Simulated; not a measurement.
# As8Zn2Yb2, PBE: a self-consistent calculation at fixed positions

Program: an electronic-structure code (development build), plane waves with its own PAW datasets. The cell is a known structure type with other elements put in, then strained and with its atoms displaced. It was generated, and needn't be a real material.

## Input

Lengths are in Å, energies in eV and positions fractional. Keys for the starting density, mixing and convergence are left out.

```yaml
crystal:
  lattice:
    - [0.088759, 6.063006, 0.02671]
    - [6.038191, 0.088759, -0.198252]
    - [3.275573, 3.047307, -6.506366]
  atoms:
    - { symbol: As, position: [0.208346, 0.31719, 0.824568] }
    - { symbol: As, position: [0.080998, 0.192879, 0.333364] }
    - { symbol: As, position: [0.94504, 0.808987, 0.862218] }
    - { symbol: As, position: [0.564924, 0.47157, 0.346344] }
    - { symbol: As, position: [0.523721, 0.920982, 0.679871] }
    - { symbol: As, position: [0.674322, 0.061422, 0.158058] }
    - { symbol: As, position: [0.789342, 0.407535, 0.667855] }
    - { symbol: As, position: [0.154786, 0.759343, 0.172608] }
    - { symbol: Zn, position: [0.970078, 0.991187, 0.01121] }
    - { symbol: Zn, position: [0.743147, 0.281849, 0.480343] }
    - { symbol: Yb, position: [0.51411, 0.471583, 0.014726] }
    - { symbol: Yb, position: [0.254125, 0.753311, 0.514342] }
kpoints:
  mp_grid: { grid: [3, 4, 3], shift: [0.5, 0.5, 0.0] }
magnetization:
  spin_polarized: false
scf:
  occupations: { method: fermi_dirac }
  lower_state_search: "off"
hamiltonian:
  pseudopotentials: { kind: paw }
  xc: pbe
basis:
  ecutwfc: 420
```

## Result

- Free energy: -73065.1558 eV per cell, -6088.7630 eV per atom (its zero depends on the PAW datasets)
- Energy extrapolated to zero smearing: -73064.9952 eV per cell
- Valence electrons: 192
- k-points at the start of the run: 18
- Spin: not polarised

Electrons near each atom are the smooth valence density's integral over a sphere (radii in Å: As 1.40, Zn 1.40, Yb 1.40). The spheres may overlap, only waves up to 11 Å⁻¹ are summed, and the values aren't ionic charges.

| Atom | Electrons |
|---|---|
| As 1 | 14.29 |
| As 2 | 14.19 |
| As 3 | 14.31 |
| As 4 | 14.67 |
| As 5 | 14.12 |
| As 6 | 14.63 |
| As 7 | 14.19 |
| As 8 | 14.13 |
| Zn 9 | 13.72 |
| Zn 10 | 13.54 |
| Yb 11 | 22.29 |
| Yb 12 | 22.25 |

Long-wave Fourier components of the smooth valence density, as its integral over the cell times exp(-iG·r), in electrons:

| h k l | d, Å | Re | Im |
|---|---|---|---|
| 0 0 1 | 6.410 | 1.73 | -1.94 |
| 0 1 1 | 5.598 | -1.89 | -2.55 |
| 1 0 0 | 5.501 | -4.78 | -0.48 |
| 1 0 1 | 5.458 | 2.83 | 9.06 |
| 0 1 0 | 5.320 | -7.11 | 0.29 |
| 1 1 1 | 4.338 | 1.90 | 4.15 |
| 1 -1 0 | 4.211 | -1.17 | -6.79 |
| 1 1 2 | 3.662 | 60.2 | -2.28 |
| 1 -1 -1 | 3.609 | 50.3 | 2.68 |
| 0 1 2 | 3.600 | 6.14 | -2.83 |
| 1 1 0 | 3.528 | 53.8 | 3.43 |
| 1 0 -1 | 3.510 | 6.42 | 2.29 |
| 1 0 2 | 3.476 | 2.45 | 14.9 |
| 1 -1 1 | 3.437 | 51.6 | -6.82 |

This state isn't known to be the ground state.
